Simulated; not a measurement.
# Ag2S4Ni2, r2SCAN +U: a self-consistent calculation at fixed positions

Program: an electronic-structure code (development build), plane waves with its own PAW datasets. The cell is a known structure type with other elements put in, then strained and with its atoms displaced. It was generated, and needn't be a real material.

## Input

Lengths are in Å, energies in eV and positions fractional. Keys for the starting density, mixing and convergence are left out.

```yaml
crystal:
  lattice:
    - [-0.046957, 5.677322, -0.021127]
    - [5.757018, -0.046957, 0.004694]
    - [2.850759, 2.834405, -5.148101]
  atoms:
    - { symbol: Ag, position: [0.994917, 0.988569, 0.006031] }
    - { symbol: Ag, position: [0.740064, 0.259345, 0.500338] }
    - { symbol: S, position: [0.365601, 0.422069, 0.741846] }
    - { symbol: S, position: [0.586993, 0.121348, 0.264762] }
    - { symbol: S, position: [0.852981, 0.801542, 0.771468] }
    - { symbol: S, position: [0.135838, 0.61662, 0.253657] }
    - { symbol: Ni, position: [0.511214, 0.494655, 0.001031], spin: 2.0 }
    - { symbol: Ni, position: [0.223259, 0.749143, 0.503729], spin: 2.0 }
kpoints:
  mp_grid: { grid: [4, 4, 4], shift: [0.0, 0.0, 0.0] }
magnetization:
  spin_polarized: true
scf:
  occupations: { method: tetrahedron }
hamiltonian:
  pseudopotentials: { kind: paw }
  xc: r2scan
  hubbard:
    projectors: all-electron-ortho-atomic
    sites: [{ species: Ni, l: d, u_eff: 2.74 }]
total_charge: 1
basis:
  ecutwfc: 500
```

## Result

- Free energy: -30527.5873 eV per cell, -3815.9484 eV per atom (its zero depends on the PAW datasets)
- Valence electrons: 97
- k-points at the start of the run: 36
- Spin: collinear
- Total spin moment of the cell: about 3.0 μB

Electrons near each atom are the smooth valence density's integral over a sphere (radii in Å: Ag 1.40, S 1.32, Ni 1.38). The spheres may overlap, only waves up to 11 Å⁻¹ are summed, and the values aren't ionic charges. The spin moments are the program's own, from other spheres that don't overlap.

| Atom | Electrons | Spin moment, μB |
|---|---|---|
| Ag 1 | 17.93 | -0.06 |
| Ag 2 | 17.98 | -0.10 |
| S 3 | 5.23 | -0.08 |
| S 4 | 5.28 | -0.04 |
| S 5 | 5.42 | 0.12 |
| S 6 | 5.31 | -0.04 |
| Ni 7 | 17.57 | 1.45 |
| Ni 8 | 17.45 | 1.51 |

Long-wave Fourier components of the smooth valence density, as its integral over the cell times exp(-iG·r), in electrons:

| h k l | d, Å | Re | Im |
|---|---|---|---|
| 0 0 1 | 5.140 | -0.14 | -0.35 |
| 0 1 0 | 5.026 | -3.49 | 2.49 |
| 0 1 1 | 5.019 | -1.13 | -1.21 |
| 1 0 1 | 4.985 | -1.48 | 1.88 |
| 1 0 0 | 4.954 | 0.73 | 1.21 |
| 1 -1 0 | 4.075 | -0.11 | -6.67 |
| 1 1 1 | 4.009 | 0.56 | -2.49 |
| 1 -1 1 | 3.204 | 53.8 | 11.8 |
| 1 -1 -1 | 3.183 | 54.3 | -8.19 |
| 1 1 2 | 3.168 | 54.0 | -9.75 |
| 1 1 0 | 3.155 | 51.6 | 13.8 |
| 0 1 -1 | 2.946 | 1.56 | 1.80 |
| 1 0 2 | 2.943 | -0.23 | 0.52 |
| 0 1 2 | 2.942 | -0.09 | 0.15 |

This state isn't known to be the ground state.
